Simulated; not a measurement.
# AgCrSe2, a composed functional: a self-consistent calculation at fixed positions

Program: an electronic-structure code (development build), plane waves with its own PAW datasets. The cell is a known structure type with other elements put in, at an estimated volume. It was generated, and needn't be a real material.

## Input

Lengths are in Å, energies in eV and positions fractional. Keys for the starting density, mixing and convergence are left out.

```yaml
crystal:
  lattice:
    - [1.809421, 3.134002, 0.0]
    - [-1.809421, 3.134002, 0.0]
    - [0.0, -2.089335, 7.064058]
  atoms:
    - { symbol: Ag, position: [0.156, 0.156, 0.468] }
    - { symbol: Cr, position: [0.0, 0.0, 0.0] }
    - { symbol: Se, position: [0.2713, 0.2713, 0.8139] }
    - { symbol: Se, position: [0.7341, 0.7341, 0.2023] }
kpoints:
  mp_grid: { grid: [6, 6, 3], shift: [0.5, 0.5, 0.0] }
magnetization:
  spin_polarized: false
scf:
  occupations: { method: fermi_dirac }
  lower_state_search: "off"
hamiltonian:
  pseudopotentials: { kind: paw }
  xc:
    exchange: { pbe: { weight: 1.0, kappa: 1.298, mu: 0.1558 } }
    correlation: pbesol
basis:
  ecutwfc: 420
```

## Result

- Free energy: -21803.5795 eV per cell, -5450.8949 eV per atom (its zero depends on the PAW datasets)
- Energy extrapolated to zero smearing: -21803.4742 eV per cell
- Valence electrons: 65
- k-points at the start of the run: 33
- Spin: not polarised

Electrons near each atom are the smooth valence density's integral over a sphere (radii in Å: Ag 1.40, Cr 1.40, Se 1.40). The spheres may overlap, only waves up to 11 Å⁻¹ are summed, and the values aren't ionic charges.

| Atom | Electrons |
|---|---|
| Ag 1 | 18.00 |
| Cr 2 | 13.47 |
| Se 3 | 15.18 |
| Se 4 | 15.10 |

Long-wave Fourier components of the smooth valence density, as its integral over the cell times exp(-iG·r), in electrons:

| h k l | d, Å | Re | Im |
|---|---|---|---|
| 0 0 1 | 7.064 | 5.84 | -3.98 |
| 0 0 2 | 3.532 | 5.00 | 7.32 |
| 0 1 0 | 3.100 | 14.2 | -10.7 |
| 1 0 0 | 3.100 | 14.2 | -10.7 |
| 1 1 -1 | 3.100 | 14.2 | 10.7 |
| 1 0 -1 | 3.005 | -16.6 | 11.0 |
| 0 1 -1 | 3.005 | -16.6 | 11.0 |
| 1 1 0 | 3.005 | -16.6 | -11.0 |
| 1 0 1 | 2.697 | 18.4 | 6.96 |
| 0 1 1 | 2.697 | 18.4 | 6.96 |
| 1 1 -2 | 2.697 | 18.4 | -6.96 |
| 1 0 -2 | 2.520 | -0.26 | -11.6 |
| 0 1 -2 | 2.520 | -0.26 | -11.6 |
| 1 1 1 | 2.520 | -0.27 | 11.6 |

This state isn't known to be the ground state.
